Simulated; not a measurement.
# MoS2Sm, r2SCAN: a self-consistent calculation at fixed positions

Program: an electronic-structure code (development build), plane waves with its own PAW datasets. The cell is a known structure type with other elements put in, at an estimated volume. It was generated, and needn't be a real material.

## Input

Lengths are in Å, energies in eV and positions fractional. Keys for the starting density, mixing and convergence are left out.

```yaml
crystal:
  lattice:
    - [3.721531, 0.0, 0.0]
    - [-1.860765, 3.222942, 0.0]
    - [0.0, 0.0, 6.223373]
  atoms:
    - { symbol: Mo, position: [0.0, 0.0, 0.0] }
    - { symbol: S, position: [0.3333, 0.6667, 0.25] }
    - { symbol: S, position: [0.6667, 0.3333, 0.75] }
    - { symbol: Sm, position: [0.0, 0.0, 0.5] }
kpoints:
  mp_grid: { grid: [6, 6, 3], shift: [0.0, 0.0, 0.0] }
magnetization:
  spin_polarized: false
scf:
  occupations: { method: fermi_dirac, width: 0.0379 }
  lower_state_search: standard
hamiltonian:
  pseudopotentials: { kind: paw }
  xc: r2scan
basis:
  ecutwfc: 500
```

## Result

- Free energy: -15036.1520 eV per cell, -3759.0380 eV per atom (its zero depends on the PAW datasets)
- Energy extrapolated to zero smearing: -15036.1399 eV per cell
- Valence electrons: 42
- k-points at the start of the run: 34
- Spin: not polarised

Electrons near each atom are the smooth valence density's integral over a sphere (radii in Å: Mo 1.40, S 1.32, Sm 1.40). The spheres may overlap, only waves up to 11 Å⁻¹ are summed, and the values aren't ionic charges.

| Atom | Electrons |
|---|---|
| Mo 1 | 12.41 |
| S 2 | 5.59 |
| S 3 | 5.59 |
| Sm 4 | 14.04 |

Long-wave Fourier components of the smooth valence density, as its integral over the cell times exp(-iG·r), in electrons:

| h k l | d, Å | Re | Im |
|---|---|---|---|
| 0 0 1 | 6.223 | -1.53 | 0.00 |
| 0 1 0 | 3.223 | 14.6 | 0.00 |
| 1 0 0 | 3.223 | 14.6 | 0.00 |
| 1 -1 0 | 3.223 | 14.7 | 0.00 |
| 0 0 2 | 3.112 | 11.2 | 0.00 |
| 0 1 1 | 2.862 | 3.22 | 0.00 |
| 0 1 -1 | 2.862 | -5.17 | 0.00 |
| 1 0 1 | 2.862 | -5.17 | 0.00 |
| 1 0 -1 | 2.862 | 3.22 | 0.00 |
| 1 -1 1 | 2.862 | 3.21 | 0.00 |
| 1 -1 -1 | 2.862 | -5.17 | 0.00 |
| 0 1 2 | 2.239 | 12.4 | 0.00 |
| 0 1 -2 | 2.239 | 12.8 | 0.00 |
| 1 0 2 | 2.239 | 12.8 | 0.00 |

This state isn't known to be the ground state.
